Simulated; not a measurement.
# Lu2Fe4O8, PBE +U: a self-consistent calculation at fixed positions

Program: an electronic-structure code (development build), plane waves with its own PAW datasets. The cell matches entry 9007824 of the Crystallography Open Database, at 0.963 times its volume per atom.

## Input

Lengths are in Å, energies in eV and positions fractional. Keys for the starting density, mixing and convergence are left out.

```yaml
crystal:
  lattice:
    - [1.69858125, 0.98068062, 8.32028348]
    - [-1.69858125, 0.98068062, 8.32028348]
    - [0.0, -3.92270273, 16.64056696]
  atoms:
    - { symbol: Lu, position: [0.0, 0.0, 0.0] }
    - { symbol: Lu, position: [0.0, 0.0, 0.5] }
    - { symbol: Fe, position: [0.21518, 0.21518, 0.10759] }
    - { symbol: Fe, position: [0.21518, 0.21518, 0.60759] }
    - { symbol: Fe, position: [0.78482, 0.78482, 0.39241] }
    - { symbol: Fe, position: [0.78482, 0.78482, 0.89241] }
    - { symbol: O, position: [0.1281, 0.1281, 0.06405] }
    - { symbol: O, position: [0.1281, 0.1281, 0.56405] }
    - { symbol: O, position: [0.8719, 0.8719, 0.43595] }
    - { symbol: O, position: [0.8719, 0.8719, 0.93595] }
    - { symbol: O, position: [0.2926, 0.2926, 0.1463] }
    - { symbol: O, position: [0.2926, 0.2926, 0.6463] }
    - { symbol: O, position: [0.7074, 0.7074, 0.3537] }
    - { symbol: O, position: [0.7074, 0.7074, 0.8537] }
kpoints:
  mp_grid: { grid: [6, 6, 3], shift: [0.5, 0.5, 0.0] }
magnetization:
  spin_polarized: true
scf:
  occupations: { method: fermi_dirac }
hamiltonian:
  pseudopotentials: { kind: paw }
  xc: pbe
  hubbard:
    projectors: all-electron-ortho-atomic
    sites: [{ species: Fe, l: d, u: 3.93, j: 0.42 }]
basis:
  ecutwfc: 420
```

## Result

- Free energy: -51928.3408 eV per cell, -3709.1672 eV per atom (its zero depends on the PAW datasets)
- Energy extrapolated to zero smearing: -51928.3119 eV per cell
- Valence electrons: 162
- k-points at the start of the run: 54 (the crystal's symmetry wasn't imposed)
- Spin: collinear
- Total spin moment of the cell: about 0.0 μB

Electrons near each atom are the smooth valence density's integral over a sphere (radii in Å: Lu 1.40, Fe 1.40, O 0.95). The spheres may overlap, only waves up to 11 Å⁻¹ are summed, and the values aren't ionic charges. The spin moments are the program's own, from other spheres that don't overlap.

| Atom | Electrons | Spin moment, μB |
|---|---|---|
| Lu 1 | 23.20 | 0.01 |
| Lu 2 | 23.20 | -0.01 |
| Fe 3 | 15.76 | 3.69 |
| Fe 4 | 15.92 | -3.21 |
| Fe 5 | 15.76 | -3.69 |
| Fe 6 | 15.92 | 3.21 |
| O 7 | 5.74 | 0.01 |
| O 8 | 5.74 | -0.18 |
| O 9 | 5.74 | -0.01 |
| O 10 | 5.74 | 0.18 |
| O 11 | 5.80 | 0.10 |
| O 12 | 5.80 | -0.05 |
| O 13 | 5.80 | -0.10 |
| O 14 | 5.80 | 0.05 |

Long-wave Fourier components of the smooth valence density, as its integral over the cell times exp(-iG·r), in electrons:

| h k l | d, Å | Re | Im |
|---|---|---|---|
| 1 1 2 | 8.320 | 9.50 | 0.00 |
| 0 0 1 | 5.844 | 0.00 | 0.17 |
| 1 1 1 | 5.069 | 0.00 | -0.12 |
| 1 1 3 | 4.539 | 0.00 | -0.28 |
| 2 2 4 | 4.160 | 30.1 | 0.00 |
| 2 2 3 | 3.594 | 0.00 | 0.17 |
| 0 1 1 | 3.329 | 0.00 | 0.19 |
| 1 0 1 | 3.329 | 0.00 | 0.19 |
| 2 2 5 | 3.216 | 0.00 | 0.21 |
| 0 0 2 | 2.922 | 51.2 | 0.00 |
| 0 1 0 | 2.922 | 51.2 | 0.00 |
| 1 0 0 | 2.922 | 51.2 | 0.00 |
| 1 1 0 | 2.864 | -22.2 | 0.00 |
| 0 1 2 | 2.864 | -22.2 | 0.00 |

This state isn't known to be the ground state.
